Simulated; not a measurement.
# Si2As2Mn2F2, PBE: a self-consistent calculation at fixed positions

Program: an electronic-structure code (development build), plane waves with its own PAW datasets. The cell is a known structure type with other elements put in, then strained and with its atoms displaced. It was generated, and needn't be a real material.

## Input

Lengths are in Å, energies in eV and positions fractional. Keys for the starting density, mixing and convergence are left out.

```yaml
crystal:
  lattice:
    - [3.838268, 0.014518, 0.003336]
    - [0.014518, 3.89871, -0.016059]
    - [0.00735, -0.035387, 8.500066]
  atoms:
    - { symbol: Si, position: [0.461284, 0.057019, 0.353888] }
    - { symbol: Si, position: [0.015691, 0.507962, 0.668889] }
    - { symbol: As, position: [0.000546, 0.486718, 0.168726] }
    - { symbol: As, position: [0.528374, 0.01397, 0.821277] }
    - { symbol: Mn, position: [0.974167, 0.990857, 0.997885] }
    - { symbol: Mn, position: [0.465551, 0.445944, 0.998399] }
    - { symbol: F, position: [0.522646, 0.490634, 0.508063] }
    - { symbol: F, position: [0.970168, 0.997977, 0.501597] }
kpoints:
  mp_grid: { grid: [5, 5, 2], shift: [0.0, 0.5, 0.5] }
magnetization:
  spin_polarized: false
scf:
  occupations: { method: methfessel_paxton, width: 0.0372 }
  lower_state_search: "off"
hamiltonian:
  pseudopotentials: { kind: paw }
  xc: pbe
basis:
  ecutwfc: 420
```

## Result

- Free energy: -20394.5430 eV per cell, -2549.3179 eV per atom (its zero depends on the PAW datasets)
- Energy extrapolated to zero smearing: -20394.5431 eV per cell
- Valence electrons: 82
- k-points at the start of the run: 25
- Spin: not polarised

Electrons near each atom are the smooth valence density's integral over a sphere (radii in Å: Si 1.40, As 1.40, Mn 1.40, F 0.96). The spheres may overlap, only waves up to 11 Å⁻¹ are summed, and the values aren't ionic charges.

| Atom | Electrons |
|---|---|
| Si 1 | 2.63 |
| Si 2 | 2.61 |
| As 3 | 14.29 |
| As 4 | 14.31 |
| Mn 5 | 14.73 |
| Mn 6 | 14.78 |
| F 7 | 6.65 |
| F 8 | 6.64 |

Long-wave Fourier components of the smooth valence density, as its integral over the cell times exp(-iG·r), in electrons:

| h k l | d, Å | Re | Im |
|---|---|---|---|
| 0 0 1 | 8.500 | 24.3 | 1.41 |
| 0 0 2 | 4.250 | 21.5 | -0.83 |
| 0 1 0 | 3.898 | 0.57 | -6.05 |
| 1 0 0 | 3.838 | 0.33 | 2.80 |
| 0 1 -1 | 3.555 | 0.21 | -20.7 |
| 0 1 1 | 3.533 | -0.41 | 13.5 |
| 1 0 1 | 3.500 | -1.04 | -18.7 |
| 1 0 -1 | 3.496 | 2.94 | 15.8 |
| 0 1 -2 | 2.885 | -0.44 | -19.9 |
| 0 1 2 | 2.861 | 0.06 | 15.6 |
| 1 0 2 | 2.851 | -0.38 | -16.3 |
| 1 0 -2 | 2.846 | 2.00 | 16.8 |
| 0 0 3 | 2.833 | -8.00 | -0.45 |
| 1 1 0 | 2.745 | 8.19 | 9.85 |

This state isn't known to be the ground state.
